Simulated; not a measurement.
# Na4TlP2, a composed functional: a self-consistent calculation at fixed positions

Program: an electronic-structure code (development build), plane waves with its own PAW datasets. The cell is a known structure type with other elements put in, at an estimated volume, with no exact symmetry. It was generated, and needn't be a real material.

## Input

Lengths are in Å, energies in eV and positions fractional. Keys for the starting density, mixing and convergence are left out.

```yaml
crystal:
  lattice:
    - [5.01486883, -0.00075446, -0.00085967]
    - [-2.50808718, 4.34439652, 8.216e-05]
    - [-0.00101998, -2.89668984, 8.49746397]
  atoms:
    - { symbol: Na, position: [0.220286, 0.450113, 0.619733] }
    - { symbol: Na, position: [0.769003, 0.629613, 0.40763] }
    - { symbol: Tl, position: [0.948585, 0.004469, 0.987057] }
    - { symbol: P, position: [0.116777, 0.244431, 0.296732] }
    - { symbol: P, position: [0.879384, 0.816012, 0.753601] }
    - { symbol: Na, position: [0.359647, 0.79918, 0.232008] }
    - { symbol: Na, position: [0.567659, 0.095526, 0.788742] }
kpoints:
  mp_grid: { grid: [4, 5, 2], shift: [0.5, 0.5, 0.0] }
magnetization:
  spin_polarized: false
scf:
  occupations: { method: fermi_dirac }
  lower_state_search: "off"
hamiltonian:
  pseudopotentials: { kind: paw }
  xc: { exchange: { rpw86: 0.78, slater: 0.22 }, correlation: lda }
basis:
  ecutwfc: 420
```

## Result

- Free energy: -19052.2414 eV per cell, -2721.7488 eV per atom (its zero depends on the PAW datasets)
- Energy extrapolated to zero smearing: -19052.2004 eV per cell
- Valence electrons: 59
- k-points at the start of the run: 20
- Spin: not polarised

Electrons near each atom are the smooth valence density's integral over a sphere (radii in Å: Na 1.40, Tl 1.40, P 1.39). The spheres may overlap, only waves up to 11 Å⁻¹ are summed, and the values aren't ionic charges.

| Atom | Electrons |
|---|---|
| Na 1 | 8.30 |
| Na 2 | 8.28 |
| Tl 3 | 11.75 |
| P 4 | 4.40 |
| P 5 | 5.16 |
| Na 6 | 8.31 |
| Na 7 | 8.38 |

Long-wave Fourier components of the smooth valence density, as its integral over the cell times exp(-iG·r), in electrons:

| h k l | d, Å | Re | Im |
|---|---|---|---|
| 0 0 1 | 8.497 | 0.27 | 1.98 |
| 0 1 -1 | 4.282 | 10.8 | -5.99 |
| 1 -1 0 | 4.282 | 5.31 | 7.41 |
| 1 0 0 | 4.281 | 4.20 | 0.39 |
| 0 0 2 | 4.249 | -7.34 | 4.69 |
| 0 1 0 | 4.112 | 6.58 | 5.44 |
| 1 -1 1 | 4.111 | -0.44 | 1.12 |
| 1 0 -1 | 4.111 | 7.95 | 3.42 |
| 0 1 -2 | 3.590 | -0.61 | -7.56 |
| 1 -1 -1 | 3.590 | 1.66 | 2.43 |
| 1 0 1 | 3.588 | 0.05 | 1.77 |
| 1 0 -2 | 3.307 | 29.5 | 7.33 |
| 0 1 1 | 3.306 | 28.2 | 0.68 |
| 1 -1 2 | 3.306 | 29.2 | 2.58 |

This state isn't known to be the ground state.
